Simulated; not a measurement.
# S8B4Cr2, a composed functional: a self-consistent calculation at fixed positions

Program: an electronic-structure code (development build), plane waves with its own PAW datasets. The cell is a slab in vacuum. It was generated, and needn't be a real material.

## Input

Lengths are in Å, energies in eV and positions fractional. Keys for the starting density, mixing and convergence are left out.

```yaml
crystal:
  lattice:
    - [6.286002, 0.0, 0.0]
    - [2.202775, -5.237795, 0.0]
    - [0.0, 0.0, 23.64838565]
  atoms:
    - { symbol: S, position: [0.572665, 0.778486, 0.54811343] }
    - { symbol: S, position: [0.567734, 0.275098, 0.52628474] }
    - { symbol: B, position: [0.003975, 0.66172, 0.45372032] }
    - { symbol: B, position: [0.972523, 0.162749, 0.62375774] }
    - { symbol: B, position: [0.761675, 0.957654, 0.55448799] }
    - { symbol: B, position: [0.763791, 0.457282, 0.52629284] }
    - { symbol: S, position: [0.821513, 0.983667, 0.62721045] }
    - { symbol: S, position: [0.8698, 0.480198, 0.45579114] }
    - { symbol: Cr, position: [0.324037, 0.556862, 0.64056743] }
    - { symbol: Cr, position: [0.345675, 0.037973, 0.44004184] }
    - { symbol: S, position: [0.984241, 0.37779, 0.56455638] }
    - { symbol: S, position: [0.996464, 0.848055, 0.50713608] }
    - { symbol: S, position: [0.235073, 0.569149, 0.40325543] }
    - { symbol: S, position: [0.754899, 0.07138, 0.35943257] }
kpoints:
  mp_grid: { grid: [3, 4, 1], shift: [0.0, 0.5, 0.0] }
magnetization:
  spin_polarized: false
scf:
  occupations: { method: gaussian, width: 0.0729 }
  lower_state_search: "off"
hamiltonian:
  pseudopotentials: { kind: paw }
  xc: { exchange: { rpw86: 0.59, slater: 0.41 }, correlation: pbe }
efield:
  axis: 3
  dipole_correction: true
  amplitude: -0.003
basis:
  ecutwfc: 420
```

## Result

- Free energy: -14435.8759 eV per cell, -1031.1340 eV per atom (its zero depends on the PAW datasets)
- Energy extrapolated to zero smearing: -14435.7995 eV per cell
- Valence electrons: 88
- k-points at the start of the run: 6
- Spin: not polarised

Electrons near each atom are the smooth valence density's integral over a sphere (radii in Å: S 1.32, B 1.15, Cr 1.40). The spheres may overlap, only waves up to 11 Å⁻¹ are summed, and the values aren't ionic charges.

| Atom | Electrons |
|---|---|
| S 1 | 5.64 |
| S 2 | 5.55 |
| B 3 | 4.15 |
| B 4 | 3.10 |
| B 5 | 3.85 |
| B 6 | 4.16 |
| S 7 | 5.85 |
| S 8 | 5.95 |
| Cr 9 | 12.54 |
| Cr 10 | 12.46 |
| S 11 | 5.93 |
| S 12 | 5.95 |
| S 13 | 5.27 |
| S 14 | 4.78 |

Long-wave Fourier components of the smooth valence density, as its integral over the cell times exp(-iG·r), in electrons:

| h k l | d, Å | Re | Im |
|---|---|---|---|
| 0 0 1 | 23.648 | -73.6 | 8.23 |
| 0 0 2 | 11.824 | 39.6 | -9.45 |
| 0 0 3 | 7.883 | -6.31 | 2.33 |
| 0 0 4 | 5.912 | -10.5 | 7.85 |
| 1 0 0 | 5.794 | -0.36 | -3.36 |
| 1 0 1 | 5.628 | 0.83 | 1.30 |
| 1 0 -1 | 5.628 | -1.26 | 1.85 |
| 0 1 0 | 5.238 | -0.16 | 1.68 |
| 1 0 2 | 5.203 | 4.31 | 2.38 |
| 1 0 -2 | 5.203 | -1.44 | 3.09 |
| 0 1 1 | 5.114 | -3.76 | -9.73 |
| 0 1 -1 | 5.114 | 1.86 | 7.33 |
| 1 1 0 | 4.958 | 1.96 | 9.46 |
| 1 1 1 | 4.852 | -2.60 | 4.42 |

This state isn't known to be the ground state.
